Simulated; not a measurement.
# FAu3B, PBE: a self-consistent calculation at fixed positions

Program: an electronic-structure code (development build), plane waves with its own PAW datasets. The cell is a known structure type with other elements put in, at an estimated volume. It was generated, and needn't be a real material.

## Input

Lengths are in Å, energies in eV and positions fractional. Keys for the starting density, mixing and convergence are left out.

```yaml
crystal:
  lattice:
    - [4.053565, 0.0, 0.0]
    - [0.0, 4.053565, 0.0]
    - [0.0, 0.0, 4.053565]
  atoms:
    - { symbol: F, position: [0.0, 0.0, 0.0] }
    - { symbol: Au, position: [0.0, 0.5, 0.5] }
    - { symbol: Au, position: [0.5, 0.0, 0.5] }
    - { symbol: Au, position: [0.5, 0.5, 0.0] }
    - { symbol: B, position: [0.5, 0.5, 0.5] }
kpoints:
  mp_grid: { grid: [5, 5, 5], shift: [0.5, 0.5, 0.5] }
magnetization:
  spin_polarized: false
scf:
  occupations: { method: cold, width: 0.1327 }
  lower_state_search: "off"
hamiltonian:
  pseudopotentials: { kind: paw }
  xc: pbe
basis:
  ecutwfc: 420
```

## Result

- Free energy: -40407.5807 eV per cell, -8081.5161 eV per atom (its zero depends on the PAW datasets)
- Energy extrapolated to zero smearing: -40407.5764 eV per cell
- Valence electrons: 67
- k-points at the start of the run: 10
- Spin: not polarised

Electrons near each atom are the smooth valence density's integral over a sphere (radii in Å: F 0.96, Au 1.40, B 1.15). The spheres may overlap, only waves up to 11 Å⁻¹ are summed, and the values aren't ionic charges.

| Atom | Electrons |
|---|---|
| F 1 | 6.61 |
| Au 2 | 18.14 |
| Au 3 | 18.14 |
| Au 4 | 18.14 |
| B 5 | 4.03 |

Long-wave Fourier components of the smooth valence density, as its integral over the cell times exp(-iG·r), in electrons:

| h k l | d, Å | Re | Im |
|---|---|---|---|
| 0 0 1 | 4.054 | -10.0 | 0.00 |
| 0 1 0 | 4.054 | -10.0 | 0.00 |
| 1 0 0 | 4.054 | -10.0 | 0.00 |
| 0 1 1 | 2.866 | -4.51 | 0.00 |
| 0 1 -1 | 2.866 | -4.51 | 0.00 |
| 1 0 1 | 2.866 | -4.51 | 0.00 |
| 1 0 -1 | 2.866 | -4.51 | 0.00 |
| 1 1 0 | 2.866 | -4.51 | 0.00 |
| 1 -1 0 | 2.866 | -4.51 | 0.00 |
| 1 1 1 | 2.340 | 30.5 | 0.00 |
| 1 1 -1 | 2.340 | 30.5 | 0.00 |
| 1 -1 1 | 2.340 | 30.5 | 0.00 |
| 1 -1 -1 | 2.340 | 30.5 | 0.00 |
| 0 0 2 | 2.027 | 26.2 | 0.00 |

This state isn't known to be the ground state.
